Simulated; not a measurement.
# Ru3Zr3Si3, r2SCAN: a self-consistent calculation at fixed positions

Program: an electronic-structure code (development build), plane waves with its own PAW datasets. The cell matches entry 1527597 of the Crystallography Open Database, at 0.975 times its volume per atom.

## Input

Lengths are in Å, energies in eV and positions fractional. Keys for the starting density, mixing and convergence are left out.

```yaml
crystal:
  lattice:
    - [3.314162, 5.740296, 0.0]
    - [-3.314162, 5.740296, 0.0]
    - [0.0, 0.0, 3.641225]
  atoms:
    - { symbol: Ru, position: [0.248, 0.752, 0.0] }
    - { symbol: Ru, position: [0.752, 0.0, 0.0] }
    - { symbol: Ru, position: [0.0, 0.248, 0.0] }
    - { symbol: Zr, position: [0.58, 0.42, 0.5] }
    - { symbol: Zr, position: [0.42, 0.0, 0.5] }
    - { symbol: Zr, position: [0.0, 0.58, 0.5] }
    - { symbol: Si, position: [0.0, 0.0, 0.5] }
    - { symbol: Si, position: [0.3333, 0.3334, 0.0] }
    - { symbol: Si, position: [0.6667, 0.6666, 0.0] }
kpoints:
  mp_grid: { grid: [3, 3, 5], shift: [0.0, 0.0, 0.5] }
magnetization:
  spin_polarized: false
scf:
  occupations: { method: fermi_dirac }
  lower_state_search: "off"
hamiltonian:
  pseudopotentials: { kind: paw }
  xc: r2scan
basis:
  ecutwfc: 500
```

## Result

- Free energy: -32183.3160 eV per cell, -3575.9240 eV per atom (its zero depends on the PAW datasets)
- Energy extrapolated to zero smearing: -32183.2499 eV per cell
- Valence electrons: 96
- k-points at the start of the run: 12
- Spin: not polarised

Electrons near each atom are the smooth valence density's integral over a sphere (radii in Å: Ru 1.40, Zr 1.40, Si 1.40). The spheres may overlap, only waves up to 11 Å⁻¹ are summed, and the values aren't ionic charges.

| Atom | Electrons |
|---|---|
| Ru 1 | 15.44 |
| Ru 2 | 15.44 |
| Ru 3 | 15.44 |
| Zr 4 | 10.17 |
| Zr 5 | 10.17 |
| Zr 6 | 10.17 |
| Si 7 | 4.11 |
| Si 8 | 3.95 |
| Si 9 | 3.95 |

Long-wave Fourier components of the smooth valence density, as its integral over the cell times exp(-iG·r), in electrons:

| h k l | d, Å | Re | Im |
|---|---|---|---|
| 0 1 0 | 5.740 | 6.88 | 0.00 |
| 1 0 0 | 5.740 | 6.88 | 0.00 |
| 1 1 0 | 5.740 | 6.88 | 0.00 |
| 0 0 1 | 3.641 | 13.9 | 0.00 |
| 1 2 0 | 3.314 | -14.0 | 8.95 |
| 1 -1 0 | 3.314 | -14.0 | 8.95 |
| 2 1 0 | 3.314 | -14.0 | -8.95 |
| 0 1 1 | 3.075 | 12.4 | 0.00 |
| 0 1 -1 | 3.075 | 12.4 | 0.00 |
| 1 0 1 | 3.075 | 12.4 | 0.00 |
| 1 0 -1 | 3.075 | 12.4 | 0.00 |
| 1 1 1 | 3.075 | 12.4 | 0.00 |
| 1 1 -1 | 3.075 | 12.4 | 0.00 |
| 0 2 0 | 2.870 | 2.21 | 0.00 |

This state isn't known to be the ground state.
